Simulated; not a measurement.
# Tl3S6Co6, a composed functional: a self-consistent calculation at fixed positions

Program: an electronic-structure code (development build), plane waves with its own PAW datasets. The cell is a slab in vacuum. It was generated, and needn't be a real material.

## Input

Lengths are in Å, energies in eV and positions fractional. Keys for the starting density, mixing and convergence are left out.

```yaml
crystal:
  lattice:
    - [3.714628, 0.0, 0.0]
    - [-0.007844, -3.71911, 0.0]
    - [0.0, 0.0, 28.469176]
  atoms:
    - { symbol: Tl, position: [0.46788, 0.401778, 0.196869] }
    - { symbol: Tl, position: [0.977557, 0.934584, 0.429567] }
    - { symbol: Tl, position: [0.444661, 0.456352, 0.654554] }
    - { symbol: S, position: [0.479713, 0.422221, 0.022465] }
    - { symbol: S, position: [0.946106, 0.913613, 0.261298] }
    - { symbol: S, position: [0.435937, 0.485337, 0.49464] }
    - { symbol: S, position: [0.897764, 0.945554, 0.131308] }
    - { symbol: S, position: [0.440827, 0.466322, 0.357] }
    - { symbol: S, position: [0.909328, 0.923204, 0.583385] }
    - { symbol: Co, position: [0.439891, 0.919925, 0.083231] }
    - { symbol: Co, position: [0.939781, 0.487783, 0.309146] }
    - { symbol: Co, position: [0.433524, 0.957771, 0.5452] }
    - { symbol: Co, position: [0.948775, 0.45507, 0.085126] }
    - { symbol: Co, position: [0.435117, 0.917032, 0.308454] }
    - { symbol: Co, position: [0.931295, 0.463228, 0.529768] }
kpoints:
  mp_grid: { grid: [5, 5, 1], shift: [0.0, 0.0, 0.0] }
magnetization:
  spin_polarized: false
scf:
  occupations: { method: fermi_dirac }
  lower_state_search: "off"
hamiltonian:
  pseudopotentials: { kind: paw }
  xc: { exchange: pbe, correlation: pbe }
basis:
  ecutwfc: 420
```

## Result

- Free energy: -70503.8865 eV per cell, -4700.2591 eV per atom (its zero depends on the PAW datasets)
- Energy extrapolated to zero smearing: -70503.5651 eV per cell
- Valence electrons: 177
- k-points at the start of the run: 13
- Spin: not polarised

Electrons near each atom are the smooth valence density's integral over a sphere (radii in Å: Tl 1.40, S 1.32, Co 1.39). The spheres may overlap, only waves up to 11 Å⁻¹ are summed, and the values aren't ionic charges.

| Atom | Electrons |
|---|---|
| Tl 1 | 11.20 |
| Tl 2 | 11.18 |
| Tl 3 | 11.15 |
| S 4 | 5.06 |
| S 5 | 5.56 |
| S 6 | 5.68 |
| S 7 | 5.49 |
| S 8 | 5.45 |
| S 9 | 5.57 |
| Co 10 | 16.68 |
| Co 11 | 17.04 |
| Co 12 | 17.16 |
| Co 13 | 16.66 |
| Co 14 | 16.98 |
| Co 15 | 17.19 |

Long-wave Fourier components of the smooth valence density, as the integral over the cell of the density times exp(-iG·r), in electrons:

| h k l | d, Å | Re | Im |
|---|---|---|---|
| 0 0 1 | 28.469 | -35.9 | -60.8 |
| 0 0 2 | 14.235 | 21.7 | -37.0 |
| 0 0 3 | 9.490 | 4.23 | 2.84 |
| 0 0 4 | 7.117 | -1.03 | -64.0 |
| 0 0 5 | 5.694 | -53.2 | 6.13 |
| 0 0 6 | 4.745 | -0.47 | -3.12 |
| 0 0 7 | 4.067 | -9.29 | 14.8 |
| 0 1 0 | 3.719 | -10.9 | 7.33 |
| 1 0 0 | 3.715 | -8.29 | -2.19 |
| 0 1 1 | 3.688 | 3.61 | -5.31 |
| 0 1 -1 | 3.688 | -8.70 | -4.46 |
| 1 0 1 | 3.683 | -3.22 | -4.00 |
| 1 0 -1 | 3.683 | -6.65 | 5.11 |
| 0 1 2 | 3.598 | -0.27 | 8.13 |

This state isn't known to be the ground state. Spin polarisation was switched off, and a magnetic state may lie much lower.
